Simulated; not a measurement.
# Y2Ge2K2S8, a composed functional: a self-consistent calculation at fixed positions

Program: an electronic-structure code (development build), plane waves with its own PAW datasets. The cell is strained, with displaced atoms. It was generated, and needn't be a real material.

## Input

Lengths are in Å, energies in eV and positions fractional. Keys for the starting density, mixing and convergence are left out.

```yaml
crystal:
  lattice:
    - [6.456947, -0.005822, 0.007209]
    - [-0.006015, 6.60397, 0.025809]
    - [-2.674108, 0.034237, 8.084184]
  atoms:
    - { symbol: "Y", position: [0.238954, 0.489595, 0.548248] }
    - { symbol: "Y", position: [0.791329, 0.98191, 0.458163] }
    - { symbol: Ge, position: [0.78105, 0.48909, 0.671238] }
    - { symbol: Ge, position: [0.222441, 0.014777, 0.322946] }
    - { symbol: K, position: [0.247155, 0.505192, 0.065986] }
    - { symbol: K, position: [0.727445, 0.001929, 0.935377] }
    - { symbol: S, position: [0.592741, 0.510857, 0.843875] }
    - { symbol: S, position: [0.416832, 0.034161, 0.172396] }
    - { symbol: S, position: [0.019187, 0.769244, 0.697585] }
    - { symbol: S, position: [0.936054, 0.272814, 0.271176] }
    - { symbol: S, position: [0.986685, 0.232496, 0.692798] }
    - { symbol: S, position: [0.005982, 0.738507, 0.304399] }
    - { symbol: S, position: [0.570576, 0.602044, 0.40649] }
    - { symbol: S, position: [0.425643, 0.095221, 0.57071] }
kpoints:
  mp_grid: { grid: [3, 3, 3], shift: [0.5, 0.0, 0.5] }
magnetization:
  spin_polarized: false
scf:
  occupations: { method: fermi_dirac }
  lower_state_search: "off"
hamiltonian:
  pseudopotentials: { kind: paw }
  xc: { exchange: { slater: 0.73, rpbe: 0.27 }, correlation: pbe }
basis:
  ecutwfc: 420
```

## Result

- Free energy: -25851.7417 eV per cell, -1846.5530 eV per atom (its zero depends on the PAW datasets)
- Energy extrapolated to zero smearing: -25851.7417 eV per cell
- Valence electrons: 116
- k-points at the start of the run: 14
- Spin: not polarised

Electrons near each atom are the smooth valence density's integral over a sphere (radii in Å: Y 1.40, Ge 1.40, K 1.40, S 1.32). The spheres may overlap, only waves up to 11 Å⁻¹ are summed, and the values aren't ionic charges.

| Atom | Electrons |
|---|---|
| Y 1 | 8.79 |
| Y 2 | 8.96 |
| Ge 3 | 13.36 |
| Ge 4 | 13.49 |
| K 5 | 7.81 |
| K 6 | 7.81 |
| S 7 | 5.30 |
| S 8 | 5.43 |
| S 9 | 5.36 |
| S 10 | 5.22 |
| S 11 | 5.45 |
| S 12 | 5.35 |
| S 13 | 5.25 |
| S 14 | 5.36 |

Long-wave Fourier components of the smooth valence density, as the integral over the cell of the density times exp(-iG·r), in electrons:

| h k l | d, Å | Re | Im |
|---|---|---|---|
| 0 0 1 | 8.087 | -25.7 | -1.22 |
| 0 1 0 | 6.604 | 0.08 | -1.97 |
| 1 0 0 | 6.133 | 8.50 | 1.37 |
| 1 0 -1 | 5.846 | 15.3 | -0.15 |
| 0 1 1 | 5.135 | 0.82 | -22.6 |
| 0 1 -1 | 5.096 | -2.03 | 21.6 |
| 1 1 0 | 4.495 | -1.33 | -1.72 |
| 1 -1 0 | 4.492 | 1.48 | -2.95 |
| 1 -1 -1 | 4.388 | -4.77 | 10.2 |
| 1 1 -1 | 4.367 | 2.68 | 7.01 |
| 1 0 1 | 4.283 | -27.8 | 0.33 |
| 0 0 2 | 4.043 | -4.98 | -1.46 |
| 1 0 -2 | 4.000 | -8.02 | 2.11 |
| 1 1 1 | 3.601 | -0.74 | 8.66 |

This state isn't known to be the ground state.
